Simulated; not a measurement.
# ZnO6H, a composed functional: a self-consistent calculation at fixed positions

Program: an electronic-structure code (development build), plane waves with its own PAW datasets. The system is an isolated atom, molecule or cluster in a periodic box.

## Input

Lengths are in Å, energies in eV and positions fractional. Keys for the starting density, mixing and convergence are left out.

```yaml
crystal:
  lattice:
    - [12.707314, 0.0, 0.0]
    - [0.0, 12.707314, 0.0]
    - [0.0, 0.0, 12.707314]
  atoms:
    - { symbol: Zn, position: [0.5, 0.5, 0.5] }
    - { symbol: O, position: [0.607681581, 0.548999474, 0.624899063] }
    - { symbol: O, position: [0.43773357, 0.576683292, 0.375150757] }
    - { symbol: H, position: [0.40240136, 0.6448757, 0.378538526] }
    - { symbol: O, position: [0.607764211, 0.448877805, 0.375798419] }
    - { symbol: O, position: [0.401630608, 0.360607995, 0.483110976] }
    - { symbol: O, position: [0.598895578, 0.358573721, 0.483908098] }
    - { symbol: O, position: [0.437650941, 0.421193987, 0.624251401] }
kpoints:
  mp_grid: { grid: [1, 1, 1], shift: [0.0, 0.0, 0.0] }
magnetization:
  spin_polarized: true
scf:
  occupations: { method: fermi_dirac }
hamiltonian:
  pseudopotentials: { kind: paw }
  xc: { exchange: r2scan, correlation: pbe }
basis:
  ecutwfc: 500
```

## Result

- Free energy: -6728.9145 eV per cell, -841.1143 eV per atom (its zero depends on the PAW datasets)
- Energy extrapolated to zero smearing: -6728.8683 eV per cell
- Valence electrons: 49
- k-points at the start of the run: 1
- Spin: collinear
- Total spin moment of the cell: about 7.0 μB

Electrons near each atom are the smooth valence density's integral over a sphere (radii in Å: Zn 1.40, O 0.95, H 0.66). The spheres may overlap, only waves up to 11 Å⁻¹ are summed, and the values aren't ionic charges. The spin moments are the program's own, from other spheres that don't overlap.

| Atom | Electrons | Spin moment, μB |
|---|---|---|
| Zn 1 | 11.33 | 0.06 |
| O 2 | 5.15 | 1.51 |
| O 3 | 5.69 | 0.16 |
| H 4 | 1.03 | 0.00 |
| O 5 | 5.19 | 0.78 |
| O 6 | 5.16 | 1.58 |
| O 7 | 5.22 | 0.49 |
| O 8 | 5.21 | 1.47 |

Long-wave Fourier components of the smooth valence density, as its integral over the cell times exp(-iG·r), in electrons:

| h k l | d, Å | Re | Im |
|---|---|---|---|
| 0 0 1 | 12.707 | -40.6 | -1.94 |
| 0 1 0 | 12.707 | -41.3 | -8.69 |
| 1 0 0 | 12.707 | -42.1 | 2.42 |
| 0 1 1 | 8.985 | 34.8 | 9.86 |
| 0 1 -1 | 8.985 | 33.1 | 7.36 |
| 1 0 1 | 8.985 | 34.7 | -0.12 |
| 1 0 -1 | 8.985 | 35.5 | -3.26 |
| 1 1 0 | 8.985 | 36.2 | 4.26 |
| 1 -1 0 | 8.985 | 35.3 | -9.54 |
| 1 1 1 | 7.337 | -30.9 | -9.28 |
| 1 1 -1 | 7.337 | -29.1 | -0.76 |
| 1 -1 1 | 7.337 | -27.8 | 10.9 |
| 1 -1 -1 | 7.337 | -30.9 | 6.44 |
| 0 0 2 | 6.354 | 21.6 | 3.29 |

This state isn't known to be the ground state.
